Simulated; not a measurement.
# Mg2Cu4Ge2S8Os, PBEsol: a self-consistent calculation at fixed positions

Program: an electronic-structure code (development build), plane waves with its own PAW datasets. The cell is a crystal's, with a point defect. It was generated, and needn't be a real material.

## Input

Lengths are in Å, energies in eV and positions fractional. Keys for the starting density, mixing and convergence are left out.

```yaml
crystal:
  lattice:
    - [7.904983, 0.030796, 0.003867]
    - [0.026268, 6.741626, 0.023658]
    - [0.003151, 0.022605, 6.431381]
  atoms:
    - { symbol: Mg, position: [0.018983, 0.632864, 0.476462] }
    - { symbol: Mg, position: [0.51382, 0.343433, 0.040045] }
    - { symbol: Cu, position: [0.289865, 0.194079, 0.520757], spin: 1.0 }
    - { symbol: Cu, position: [0.244093, 0.833806, 0.98692], spin: 1.0 }
    - { symbol: Cu, position: [0.746897, 0.139126, 0.466966], spin: 1.0 }
    - { symbol: Cu, position: [0.737253, 0.778829, 0.972169], spin: 1.0 }
    - { symbol: Ge, position: [0.021694, 0.269654, 0.968224] }
    - { symbol: Ge, position: [0.484384, 0.697879, 0.50378] }
    - { symbol: S, position: [0.268362, 0.174848, 0.134498] }
    - { symbol: S, position: [0.250513, 0.857675, 0.603061] }
    - { symbol: S, position: [0.736944, 0.161689, 0.117741] }
    - { symbol: S, position: [0.766893, 0.7966, 0.610009] }
    - { symbol: S, position: [0.987165, 0.275906, 0.670069] }
    - { symbol: S, position: [0.478079, 0.652333, 0.173254] }
    - { symbol: S, position: [0.023806, 0.671161, 0.102338] }
    - { symbol: S, position: [0.530619, 0.338036, 0.601674] }
    - { symbol: Os, position: [0.020494, 0.993221, 0.787797], spin: 2.0 }
kpoints:
  mp_grid: { grid: [3, 3, 3], shift: [0.0, 0.5, 0.5] }
magnetization:
  spin_polarized: true
scf:
  occupations: { method: gaussian, width: 0.0847 }
hamiltonian:
  pseudopotentials: { kind: paw }
  xc: pbesol
basis:
  ecutwfc: 420
```

## Result

- Free energy: -57016.1635 eV per cell, -3353.8920 eV per atom (its zero depends on the PAW datasets)
- Energy extrapolated to zero smearing: -57016.1489 eV per cell
- Valence electrons: 188
- k-points at the start of the run: 14
- Spin: collinear
- Total spin moment of the cell: about 1.2 μB

Electrons near each atom are the smooth valence density's integral over a sphere (radii in Å: Mg 1.40, Cu 1.40, Ge 1.40, S 1.32, Os 1.40). The spheres may overlap, only waves up to 11 Å⁻¹ are summed, and the values aren't ionic charges. The spin moments are the program's own, from other spheres that don't overlap.

| Atom | Electrons | Spin moment, μB |
|---|---|---|
| Mg 1 | 8.99 | 0.00 |
| Mg 2 | 9.37 | 0.00 |
| Cu 3 | 18.56 | 0.05 |
| Cu 4 | 18.70 | 0.08 |
| Cu 5 | 18.54 | 0.04 |
| Cu 6 | 18.29 | 0.04 |
| Ge 7 | 13.78 | 0.00 |
| Ge 8 | 13.15 | 0.00 |
| S 9 | 5.36 | 0.03 |
| S 10 | 5.58 | 0.03 |
| S 11 | 5.37 | 0.01 |
| S 12 | 5.37 | 0.03 |
| S 13 | 6.13 | 0.04 |
| S 14 | 5.49 | 0.01 |
| S 15 | 5.33 | 0.02 |
| S 16 | 5.35 | 0.01 |
| Os 17 | 15.40 | 0.43 |

Long-wave Fourier components of the smooth valence density, as its integral over the cell times exp(-iG·r), in electrons:

| h k l | d, Å | Re | Im |
|---|---|---|---|
| 1 0 0 | 7.905 | 8.25 | -4.72 |
| 0 1 0 | 6.741 | 28.1 | 0.92 |
| 0 0 1 | 6.431 | 2.31 | 14.9 |
| 1 1 0 | 5.149 | 12.3 | -6.85 |
| 1 -1 0 | 5.110 | 16.8 | 2.60 |
| 1 0 1 | 4.991 | 19.5 | 17.2 |
| 1 0 -1 | 4.986 | 11.8 | -18.9 |
| 0 1 1 | 4.670 | -1.95 | 36.9 |
| 0 1 -1 | 4.637 | 3.26 | 8.30 |
| 1 1 1 | 4.031 | 16.5 | -9.38 |
| 1 -1 -1 | 4.010 | 7.25 | -23.1 |
| 1 1 -1 | 4.008 | -5.50 | -16.8 |
| 1 -1 1 | 3.992 | 8.92 | 11.5 |
| 2 0 0 | 3.952 | -15.0 | -3.47 |

This state isn't known to be the ground state.
